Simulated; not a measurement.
# Fe2O2Cl2, r2SCAN0: a self-consistent calculation at fixed positions

Program: an electronic-structure code (development build), plane waves with its own PAW datasets. The cell is strained, with displaced atoms. It was generated, and needn't be a real material.

## Input

Lengths are in Å, energies in eV and positions fractional. Keys for the starting density, mixing and convergence are left out.

```yaml
crystal:
  lattice:
    - [3.789941, -0.030504, 0.017495]
    - [-0.026843, 3.29176, 0.041073]
    - [0.035689, 0.095216, 7.687701]
  atoms:
    - { symbol: Fe, position: [0.99087, 0.524783, 0.094795], spin: 4.0 }
    - { symbol: Fe, position: [0.501366, 0.008916, 0.901969], spin: 4.0 }
    - { symbol: O, position: [0.997269, 0.987308, 0.921945] }
    - { symbol: O, position: [0.519514, 0.488775, 0.091442] }
    - { symbol: Cl, position: [0.999941, 0.99021, 0.302104] }
    - { symbol: Cl, position: [0.506079, 0.490105, 0.696792] }
kpoints:
  mp_grid: { grid: [5, 6, 3], shift: [0, 0, 0] }
magnetization:
  spin_polarized: true
scf:
  occupations: { method: fermi_dirac }
hamiltonian:
  pseudopotentials: { kind: paw }
  xc: r2scan0
basis:
  ecutwfc: 500
```

## Result

- Free energy: -12274.2313 eV per cell, -2045.7052 eV per atom (its zero depends on the PAW datasets)
- Energy extrapolated to zero smearing: -12274.2313 eV per cell
- Valence electrons: 58
- k-points at the start of the run: 46
- Spin: collinear
- Total spin moment of the cell: about 10.0 μB

Electrons near each atom are the smooth valence density's integral over a sphere (radii in Å: Fe 1.40, O 0.95, Cl 1.28). The spheres may overlap, only waves up to 11 Å⁻¹ are summed, and the values aren't ionic charges. The spin moments are the program's own, from other spheres that don't overlap.

| Atom | Electrons | Spin moment, μB |
|---|---|---|
| Fe 1 | 16.03 | 3.84 |
| Fe 2 | 15.80 | 3.95 |
| O 3 | 5.85 | 0.40 |
| O 4 | 5.82 | 0.43 |
| Cl 5 | 6.35 | 0.20 |
| Cl 6 | 6.34 | 0.20 |

Long-wave Fourier components of the smooth valence density, as its integral over the cell times exp(-iG·r), in electrons:

| h k l | d, Å | Re | Im |
|---|---|---|---|
| 0 0 1 | 7.686 | 30.2 | -0.23 |
| 0 0 2 | 3.843 | 6.29 | -0.27 |
| 1 0 0 | 3.789 | 0.05 | 1.72 |
| 1 0 1 | 3.412 | 0.85 | -15.1 |
| 1 0 -1 | 3.386 | -0.08 | 17.4 |
| 0 1 0 | 3.291 | 0.13 | 1.20 |
| 0 1 1 | 3.053 | 1.61 | 11.4 |
| 0 1 -1 | 2.998 | -1.26 | -9.45 |
| 1 0 2 | 2.711 | 1.97 | -8.38 |
| 1 0 -2 | 2.685 | 0.04 | 9.24 |
| 0 0 3 | 2.562 | -0.74 | -0.10 |
| 0 1 2 | 2.531 | 1.47 | 29.2 |
| 1 -1 0 | 2.505 | -6.69 | -4.06 |
| 0 1 -2 | 2.469 | -1.05 | -27.7 |

This state isn't known to be the ground state. A hybrid can settle in a wrong state on a partly filled d or f shell, so these values are doubtful.
